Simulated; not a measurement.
# O6Si2Fe2, BLYP: a self-consistent calculation at fixed positions

Program: an electronic-structure code (development build), plane waves with its own PAW datasets. The cell is a known structure type with other elements put in, at an estimated volume. It was generated, and needn't be a real material.

## Input

Lengths are in Å, energies in eV and positions fractional. Keys for the starting density, mixing and convergence are left out.

```yaml
crystal:
  lattice:
    - [2.38145533, 0.0, 0.0]
    - [1.19072816, -3.89477206, 0.0]
    - [0.0, 0.0, -5.90817582]
  atoms:
    - { symbol: O, position: [0.073, 0.854, 0.75] }
    - { symbol: O, position: [0.927, 0.146, 0.25] }
    - { symbol: Si, position: [0.0, 0.0, 0.0] }
    - { symbol: Si, position: [0.0, 0.0, 0.5] }
    - { symbol: O, position: [0.363, 0.274, 0.559] }
    - { symbol: O, position: [0.637, 0.726, 0.059] }
    - { symbol: O, position: [0.637, 0.726, 0.441] }
    - { symbol: O, position: [0.363, 0.274, 0.941] }
    - { symbol: Fe, position: [0.253, 0.494, 0.25] }
    - { symbol: Fe, position: [0.747, 0.506, 0.75] }
kpoints:
  mp_grid: { grid: [8, 5, 3], shift: [0.0, 0.0, 0.5] }
magnetization:
  spin_polarized: false
scf:
  occupations: { method: cold, width: 0.0251 }
  lower_state_search: "off"
hamiltonian:
  pseudopotentials: { kind: paw }
  xc: blyp
basis:
  ecutwfc: 420
```

## Result

- Free energy: -13652.1937 eV per cell, -1365.2194 eV per atom (its zero depends on the PAW datasets)
- Energy extrapolated to zero smearing: -13652.1935 eV per cell
- Valence electrons: 76
- k-points at the start of the run: 42
- Spin: not polarised

Electrons near each atom are the smooth valence density's integral over a sphere (radii in Å: O 0.95, Si 1.40, Fe 1.40). The spheres may overlap, only waves up to 11 Å⁻¹ are summed, and the values aren't ionic charges.

| Atom | Electrons |
|---|---|
| O 1 | 6.40 |
| O 2 | 6.40 |
| Si 3 | 10.59 |
| Si 4 | 10.59 |
| O 5 | 6.33 |
| O 6 | 6.33 |
| O 7 | 6.33 |
| O 8 | 6.33 |
| Fe 9 | 18.72 |
| Fe 10 | 18.72 |

Long-wave Fourier components of the smooth valence density, as the integral over the cell of the density times exp(-iG·r), in electrons:

| h k l | d, Å | Re | Im |
|---|---|---|---|
| 0 1 0 | 3.895 | -19.2 | 0.00 |
| 0 1 1 | 3.252 | -1.62 | 0.00 |
| 0 1 -1 | 3.252 | 1.62 | 0.00 |
| 0 0 2 | 2.954 | -16.6 | 0.00 |
| 0 1 2 | 2.354 | 14.3 | 0.00 |
| 0 1 -2 | 2.354 | 14.3 | 0.00 |
| 1 0 0 | 2.277 | -2.62 | 0.00 |
| 1 1 0 | 2.277 | -2.62 | 0.00 |
| 1 0 1 | 2.125 | -11.5 | 0.00 |
| 1 0 -1 | 2.125 | 11.5 | 0.00 |
| 1 1 1 | 2.125 | 11.5 | 0.00 |
| 1 1 -1 | 2.125 | -11.5 | 0.00 |
| 0 2 0 | 1.947 | 3.65 | 0.00 |
| 0 2 1 | 1.849 | -5.45 | 0.00 |

This state isn't known to be the ground state. Spin polarisation was switched off, and a magnetic state may lie much lower.
